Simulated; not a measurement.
# Mo2Pd2O8, a composed functional: a self-consistent calculation at fixed positions

Program: an electronic-structure code (development build), plane waves with its own PAW datasets. The cell is a known structure type with other elements put in, then strained and with its atoms displaced. It was generated, and needn't be a real material.

## Input

Lengths are in Å, energies in eV and positions fractional. Keys for the starting density, mixing and convergence are left out.

```yaml
crystal:
  lattice:
    - [4.79227, -0.124142, -0.104702]
    - [-0.151486, 5.576497, -0.027734]
    - [-0.156423, -0.022785, 5.162381]
  atoms:
    - { symbol: Mo, position: [0.010579, 0.1969, 0.24934] }
    - { symbol: Mo, position: [0.980508, 0.824126, 0.733084] }
    - { symbol: Pd, position: [0.504369, 0.659121, 0.222299] }
    - { symbol: Pd, position: [0.522193, 0.293891, 0.757131] }
    - { symbol: O, position: [0.175949, 0.898985, 0.076189] }
    - { symbol: O, position: [0.780181, 0.858808, 0.446374] }
    - { symbol: O, position: [0.810674, 0.08975, 0.953172] }
    - { symbol: O, position: [0.170103, 0.098555, 0.572005] }
    - { symbol: O, position: [0.284836, 0.350684, 0.10353] }
    - { symbol: O, position: [0.740106, 0.349205, 0.407773] }
    - { symbol: O, position: [0.731009, 0.666042, 0.932997] }
    - { symbol: O, position: [0.257415, 0.61765, 0.643556] }
kpoints:
  mp_grid: { grid: [4, 3, 4], shift: [0.0, 0.5, 0.5] }
magnetization:
  spin_polarized: false
scf:
  occupations: { method: cold, width: 0.0871 }
  lower_state_search: "off"
hamiltonian:
  pseudopotentials: { kind: paw }
  xc: { exchange: r2scan, correlation: pbe }
basis:
  ecutwfc: 500
```

## Result

- Free energy: -28447.1637 eV per cell, -2370.5970 eV per atom (its zero depends on the PAW datasets)
- Energy extrapolated to zero smearing: -28447.1662 eV per cell
- Valence electrons: 112
- k-points at the start of the run: 24
- Spin: not polarised

Electrons near each atom are the smooth valence density's integral over a sphere (radii in Å: Mo 1.40, Pd 1.40, O 0.95). The spheres may overlap, only waves up to 11 Å⁻¹ are summed, and the values aren't ionic charges.

| Atom | Electrons |
|---|---|
| Mo 1 | 14.02 |
| Mo 2 | 14.03 |
| Pd 3 | 17.45 |
| Pd 4 | 17.16 |
| O 5 | 5.73 |
| O 6 | 5.88 |
| O 7 | 5.83 |
| O 8 | 5.85 |
| O 9 | 5.84 |
| O 10 | 5.74 |
| O 11 | 5.82 |
| O 12 | 5.66 |

Long-wave Fourier components of the smooth valence density, as its integral over the cell times exp(-iG·r), in electrons:

| h k l | d, Å | Re | Im |
|---|---|---|---|
| 0 1 0 | 5.571 | -0.07 | -1.47 |
| 0 0 1 | 5.157 | 3.59 | 0.12 |
| 1 0 0 | 4.782 | -2.99 | 3.82 |
| 0 1 -1 | 3.806 | -3.61 | -2.47 |
| 0 1 1 | 3.763 | 2.19 | 5.59 |
| 1 -1 0 | 3.728 | 26.8 | -0.62 |
| 1 0 -1 | 3.602 | -2.67 | -1.02 |
| 1 1 0 | 3.536 | 22.1 | 1.64 |
| 1 0 1 | 3.418 | -5.13 | -0.24 |
| 1 -1 -1 | 3.070 | -26.5 | 6.18 |
| 1 1 -1 | 2.981 | 34.0 | -0.26 |
| 1 -1 1 | 2.975 | 33.0 | -2.26 |
| 1 1 1 | 2.856 | -31.8 | -0.33 |
| 0 2 0 | 2.785 | -24.1 | -2.41 |

This state isn't known to be the ground state.
